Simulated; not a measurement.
# Ga2Co2, PBE: a self-consistent calculation at fixed positions

Program: an electronic-structure code (development build), plane waves with its own PAW datasets. The cell is disordered. It was generated, and needn't be a real material.

## Input

Lengths are in Å, energies in eV and positions fractional. Keys for the starting density, mixing and convergence are left out.

```yaml
crystal:
  lattice:
    - [3.725243, -0.168056, -0.044807]
    - [0.351818, 3.317985, -0.389244]
    - [0.38287, 0.012728, 4.206929]
  atoms:
    - { symbol: Ga, position: [0.939915, 0.769722, 0.297279] }
    - { symbol: Ga, position: [0.437338, 0.306213, 0.404222] }
    - { symbol: Co, position: [0.418393, 0.886231, 0.912796] }
    - { symbol: Co, position: [0.901858, 0.371112, 0.763106] }
kpoints:
  mp_grid: { grid: [5, 5, 4], shift: [0.5, 0.0, 0.0] }
magnetization:
  spin_polarized: false
scf:
  occupations: { method: fermi_dirac }
  lower_state_search: "off"
hamiltonian:
  pseudopotentials: { kind: paw }
  xc: pbe
basis:
  ecutwfc: 420
```

## Result

- Free energy: -17817.6257 eV per cell, -4454.4064 eV per atom (its zero depends on the PAW datasets)
- Energy extrapolated to zero smearing: -17817.5335 eV per cell
- Valence electrons: 60
- k-points at the start of the run: 51
- Spin: not polarised

Electrons near each atom are the smooth valence density's integral over a sphere (radii in Å: Ga 1.40, Co 1.39). The spheres may overlap, only waves up to 11 Å⁻¹ are summed, and the values aren't ionic charges.

| Atom | Electrons |
|---|---|
| Ga 1 | 12.43 |
| Ga 2 | 12.49 |
| Co 3 | 16.71 |
| Co 4 | 16.84 |

Long-wave Fourier components of the smooth valence density, as its integral over the cell times exp(-iG·r), in electrons:

| h k l | d, Å | Re | Im |
|---|---|---|---|
| 0 0 1 | 4.187 | 1.72 | 5.84 |
| 1 0 0 | 3.709 | -0.69 | 1.06 |
| 0 1 0 | 3.333 | -1.27 | -0.41 |
| 1 0 1 | 2.902 | -6.88 | -1.56 |
| 0 1 -1 | 2.757 | 1.09 | 13.2 |
| 1 0 -1 | 2.665 | -1.23 | -3.83 |
| 1 1 0 | 2.570 | -7.98 | -5.96 |
| 0 1 1 | 2.480 | 16.4 | 6.87 |
| 1 -1 0 | 2.397 | -12.4 | -8.46 |
| 1 1 -1 | 2.215 | -28.7 | -16.1 |
| 1 -1 1 | 2.211 | -27.1 | -13.3 |
| 1 1 1 | 2.167 | 23.8 | -18.5 |
| 0 0 2 | 2.093 | -8.57 | 21.0 |
| 1 -1 -1 | 1.970 | -2.06 | 27.4 |

This state isn't known to be the ground state.
